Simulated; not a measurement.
# Pd4S3Ge4, PBE: a self-consistent calculation at fixed positions

Program: an electronic-structure code (development build), plane waves with its own PAW datasets. The cell is disordered. It was generated, and needn't be a real material.

## Input

Lengths are in Å, energies in eV and positions fractional. Keys for the starting density, mixing and convergence are left out.

```yaml
crystal:
  lattice:
    - [5.144709, -0.010914, -0.461807]
    - [-0.700124, 6.995876, 0.314321]
    - [0.656025, -0.129219, 5.479544]
  atoms:
    - { symbol: Pd, position: [0.749816, 0.777933, 0.830082] }
    - { symbol: Pd, position: [0.699578, 0.169356, 0.913271] }
    - { symbol: Pd, position: [0.240086, 0.760204, 0.046707] }
    - { symbol: Pd, position: [0.269619, 0.309386, 0.175419] }
    - { symbol: S, position: [0.666264, 0.214605, 0.425682] }
    - { symbol: S, position: [0.657592, 0.896551, 0.273001] }
    - { symbol: S, position: [0.900656, 0.466252, 0.645621] }
    - { symbol: Ge, position: [0.829343, 0.496532, 0.159695] }
    - { symbol: Ge, position: [0.478227, 0.588144, 0.474588] }
    - { symbol: Ge, position: [0.274126, 0.271653, 0.683653] }
    - { symbol: Ge, position: [0.105196, 0.97895, 0.428019] }
kpoints:
  mp_grid: { grid: [4, 3, 3], shift: [0.5, 0.5, 0.5] }
magnetization:
  spin_polarized: false
scf:
  occupations: { method: fermi_dirac }
  lower_state_search: "off"
hamiltonian:
  pseudopotentials: { kind: paw }
  xc: pbe
basis:
  ecutwfc: 420
```

## Result

- Free energy: -47774.9425 eV per cell, -4343.1766 eV per atom (its zero depends on the PAW datasets)
- Energy extrapolated to zero smearing: -47774.8549 eV per cell
- Valence electrons: 146
- k-points at the start of the run: 18
- Spin: not polarised

Electrons near each atom are the smooth valence density's integral over a sphere (radii in Å: Pd 1.40, S 1.32, Ge 1.40). The spheres may overlap, only waves up to 11 Å⁻¹ are summed, and the values aren't ionic charges.

| Atom | Electrons |
|---|---|
| Pd 1 | 17.17 |
| Pd 2 | 17.18 |
| Pd 3 | 17.09 |
| Pd 4 | 17.20 |
| S 5 | 5.40 |
| S 6 | 5.33 |
| S 7 | 5.34 |
| Ge 8 | 12.86 |
| Ge 9 | 12.88 |
| Ge 10 | 12.94 |
| Ge 11 | 12.68 |

Long-wave Fourier components of the smooth valence density, as its integral over the cell times exp(-iG·r), in electrons:

| h k l | d, Å | Re | Im |
|---|---|---|---|
| 0 1 0 | 6.998 | -6.65 | -4.56 |
| 0 0 1 | 5.517 | 14.0 | -6.05 |
| 1 0 0 | 5.134 | -5.25 | -0.82 |
| 1 -1 0 | 4.365 | 15.0 | -2.73 |
| 0 1 1 | 4.359 | 0.08 | 13.1 |
| 0 1 -1 | 4.307 | 1.51 | -3.92 |
| 1 1 0 | 3.946 | -1.82 | 3.49 |
| 1 0 1 | 3.818 | -14.4 | 7.06 |
| 1 0 -1 | 3.702 | 19.9 | 14.8 |
| 0 2 0 | 3.499 | -25.4 | 3.58 |
| 1 -1 1 | 3.454 | -34.9 | 4.85 |
| 1 -1 -1 | 3.393 | -21.2 | -5.81 |
| 1 1 1 | 3.257 | -18.2 | 3.31 |
| 1 1 -1 | 3.164 | 3.32 | 23.2 |

This state isn't known to be the ground state.
